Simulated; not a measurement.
# CdF2, HSE06: a self-consistent calculation at fixed positions

Program: an electronic-structure code (development build), plane waves with its own PAW datasets. The cell matches entry 9009006 of the Crystallography Open Database, at 1.004 times its volume per atom.

## Input

Lengths are in Å, energies in eV and positions fractional. Keys for the starting density, mixing and convergence are left out.

```yaml
crystal:
  lattice:
    - [0.0, 2.697103, 2.697103]
    - [2.697103, 0.0, 2.697103]
    - [2.697103, 2.697103, 0.0]
  atoms:
    - { symbol: Cd, position: [0.0, 0.0, 0.0] }
    - { symbol: F, position: [0.25, 0.25, 0.25] }
    - { symbol: F, position: [0.75, 0.75, 0.75] }
kpoints:
  mp_grid: { grid: [4, 4, 4], shift: [0, 0, 0] }
magnetization:
  spin_polarized: false
scf:
  occupations: { method: gaussian, width: 0.0233 }
hamiltonian:
  pseudopotentials: { kind: paw }
  xc: hse06
basis:
  ecutwfc: 420
```

## Result

The hybrid ran on the mesh above. Its free energy and density were then corrected to a 6×6×6 mesh, by adding the change that a PBE run showed between the two meshes.

- Free energy: -9875.5863 eV per cell, -3291.8621 eV per atom (its zero depends on the PAW datasets)
- Valence electrons: 34
- k-points at the start of the run: 8
- Spin: not polarised

Electrons near each atom are the smooth valence density's integral over a sphere (radii in Å: Cd 1.40, F 0.96). The spheres may overlap, only waves up to 11 Å⁻¹ are summed, and the values aren't ionic charges.

| Atom | Electrons |
|---|---|
| Cd 1 | 18.49 |
| F 2 | 6.75 |
| F 3 | 6.75 |

Long-wave Fourier components of the smooth valence density, as its integral over the cell times exp(-iG·r), in electrons:

| h k l | d, Å | Re | Im |
|---|---|---|---|
| 0 1 0 | 3.114 | 13.8 | 0.00 |
| 1 0 0 | 3.114 | 13.8 | 0.00 |
| 1 1 1 | 3.114 | 13.8 | 0.00 |
| 0 0 1 | 3.114 | 13.8 | 0.00 |
| 0 1 1 | 2.697 | 2.10 | 0.00 |
| 1 0 1 | 2.697 | 2.10 | 0.00 |
| 1 1 0 | 2.697 | 2.10 | 0.00 |
| 1 -1 0 | 1.907 | 16.4 | 0.00 |
| 1 2 1 | 1.907 | 16.4 | 0.00 |
| 2 1 1 | 1.907 | 16.4 | 0.00 |
| 0 1 -1 | 1.907 | 16.4 | 0.00 |
| 1 0 -1 | 1.907 | 16.4 | 0.00 |
| 1 1 2 | 1.907 | 16.4 | 0.00 |
| 0 2 1 | 1.626 | 6.94 | 0.00 |

This state isn't known to be the ground state.
